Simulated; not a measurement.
# Ru2DyIn2, r2SCAN: a self-consistent calculation at fixed positions

Program: an electronic-structure code (development build), plane waves with its own PAW datasets. The cell is a known structure type with other elements put in, at an estimated volume. It was generated, and needn't be a real material.

## Input

Lengths are in Å, energies in eV and positions fractional. Keys for the starting density, mixing and convergence are left out.

```yaml
crystal:
  lattice:
    - [0.0, 4.347663, 0.0]
    - [4.347663, 0.0, 0.0]
    - [2.173832, 2.173832, -5.136149]
  atoms:
    - { symbol: Ru, position: [0.75, 0.25, 0.5] }
    - { symbol: Ru, position: [0.25, 0.75, 0.5] }
    - { symbol: Dy, position: [0.0, 0.0, 0.0] }
    - { symbol: In, position: [0.375, 0.375, 0.25] }
    - { symbol: In, position: [0.625, 0.625, 0.75] }
kpoints:
  mp_grid: { grid: [5, 5, 4], shift: [0.0, 0.0, 0.5] }
magnetization:
  spin_polarized: false
scf:
  occupations: { method: fermi_dirac }
  lower_state_search: standard
hamiltonian:
  pseudopotentials: { kind: paw }
  xc: r2scan
basis:
  ecutwfc: 500
```

## Result

- Free energy: -33617.8503 eV per cell, -6723.5701 eV per atom (its zero depends on the PAW datasets)
- Energy extrapolated to zero smearing: -33617.6412 eV per cell
- Valence electrons: 78
- k-points at the start of the run: 30
- Spin: not polarised

Electrons near each atom are the smooth valence density's integral over a sphere (radii in Å: Ru 1.40, Dy 1.40, In 1.40). The spheres may overlap, only waves up to 11 Å⁻¹ are summed, and the values aren't ionic charges.

| Atom | Electrons |
|---|---|
| Ru 1 | 15.31 |
| Ru 2 | 15.31 |
| Dy 3 | 17.74 |
| In 4 | 12.07 |
| In 5 | 12.07 |

Long-wave Fourier components of the smooth valence density, as its integral over the cell times exp(-iG·r), in electrons:

| h k l | d, Å | Re | Im |
|---|---|---|---|
| 0 0 1 | 5.136 | -10.3 | 0.00 |
| 0 1 0 | 4.004 | 1.71 | 0.00 |
| 0 1 1 | 4.004 | 1.71 | 0.00 |
| 1 0 0 | 4.004 | 1.71 | 0.00 |
| 1 0 1 | 4.004 | 1.71 | 0.00 |
| 1 1 1 | 3.074 | 8.46 | 0.00 |
| 1 -1 0 | 3.074 | 8.46 | 0.00 |
| 0 1 2 | 2.690 | 21.2 | 0.00 |
| 0 1 -1 | 2.690 | 21.2 | 0.00 |
| 1 0 2 | 2.690 | 21.2 | 0.00 |
| 1 0 -1 | 2.690 | 21.2 | 0.00 |
| 1 1 2 | 2.638 | 28.4 | 0.00 |
| 1 1 0 | 2.638 | 28.4 | 0.00 |
| 1 -1 1 | 2.638 | 28.4 | 0.00 |

This state isn't known to be the ground state.
